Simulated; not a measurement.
# Cs2PbCl6, r2SCAN: a self-consistent calculation at fixed positions

Program: an electronic-structure code (development build), plane waves with its own PAW datasets. The cell is strained, with displaced atoms. It was generated, and needn't be a real material.

## Input

Lengths are in Å, energies in eV and positions fractional. Keys for the starting density, mixing and convergence are left out.

```yaml
crystal:
  lattice:
    - [0.037094, 5.002739, 5.117992]
    - [5.44385, -0.104912, 5.259998]
    - [5.547403, 5.248298, -0.208465]
  atoms:
    - { symbol: Cs, position: [0.235016, 0.264474, 0.245261] }
    - { symbol: Cs, position: [0.756957, 0.766262, 0.734665] }
    - { symbol: Pb, position: [0.974286, 0.009943, 0.005115] }
    - { symbol: Cl, position: [0.761829, 0.201899, 0.279563] }
    - { symbol: Cl, position: [0.26205, 0.75914, 0.208433] }
    - { symbol: Cl, position: [0.247808, 0.737786, 0.758812] }
    - { symbol: Cl, position: [0.742332, 0.249953, 0.779843] }
    - { symbol: Cl, position: [0.230518, 0.225717, 0.750791] }
    - { symbol: Cl, position: [0.715182, 0.737743, 0.273218] }
kpoints:
  mp_grid: { grid: [3, 3, 3], shift: [0.5, 0.0, 0.5] }
magnetization:
  spin_polarized: false
scf:
  occupations: { method: gaussian, width: 0.2947 }
  lower_state_search: "off"
hamiltonian:
  pseudopotentials: { kind: paw }
  xc: r2scan
basis:
  ecutwfc: 500
```

## Result

- Free energy: -29807.6477 eV per cell, -3311.9609 eV per atom (its zero depends on the PAW datasets)
- Energy extrapolated to zero smearing: -29807.6475 eV per cell
- Valence electrons: 74
- k-points at the start of the run: 14
- Spin: not polarised

Electrons near each atom are the smooth valence density's integral over a sphere (radii in Å: Cs 1.40, Pb 1.40, Cl 1.28). The spheres may overlap, only waves up to 11 Å⁻¹ are summed, and the values aren't ionic charges.

| Atom | Electrons |
|---|---|
| Cs 1 | 6.68 |
| Cs 2 | 6.68 |
| Pb 3 | 11.90 |
| Cl 4 | 6.19 |
| Cl 5 | 6.16 |
| Cl 6 | 6.15 |
| Cl 7 | 6.22 |
| Cl 8 | 6.21 |
| Cl 9 | 6.13 |

Long-wave Fourier components of the smooth valence density, as the integral over the cell of the density times exp(-iG·r), in electrons:

| h k l | d, Å | Re | Im |
|---|---|---|---|
| 0 0 1 | 6.352 | 12.2 | -0.16 |
| 0 1 0 | 6.192 | 13.7 | -0.26 |
| 1 1 1 | 6.019 | 13.2 | 0.95 |
| 1 0 0 | 5.961 | 11.3 | 1.65 |
| 0 1 1 | 5.475 | 9.79 | -0.88 |
| 1 1 0 | 5.284 | 10.3 | 0.04 |
| 1 0 1 | 5.168 | 10.1 | -0.53 |
| 0 1 -1 | 3.824 | 8.38 | -0.09 |
| 1 0 -1 | 3.823 | 8.15 | -2.12 |
| 1 1 2 | 3.808 | 9.00 | 2.49 |
| 1 2 1 | 3.781 | 9.08 | -6.15 |
| 1 -1 0 | 3.711 | 8.26 | 5.31 |
| 2 1 1 | 3.577 | 8.35 | -0.89 |
| 0 1 2 | 3.329 | 10.5 | -0.80 |

This state isn't known to be the ground state.
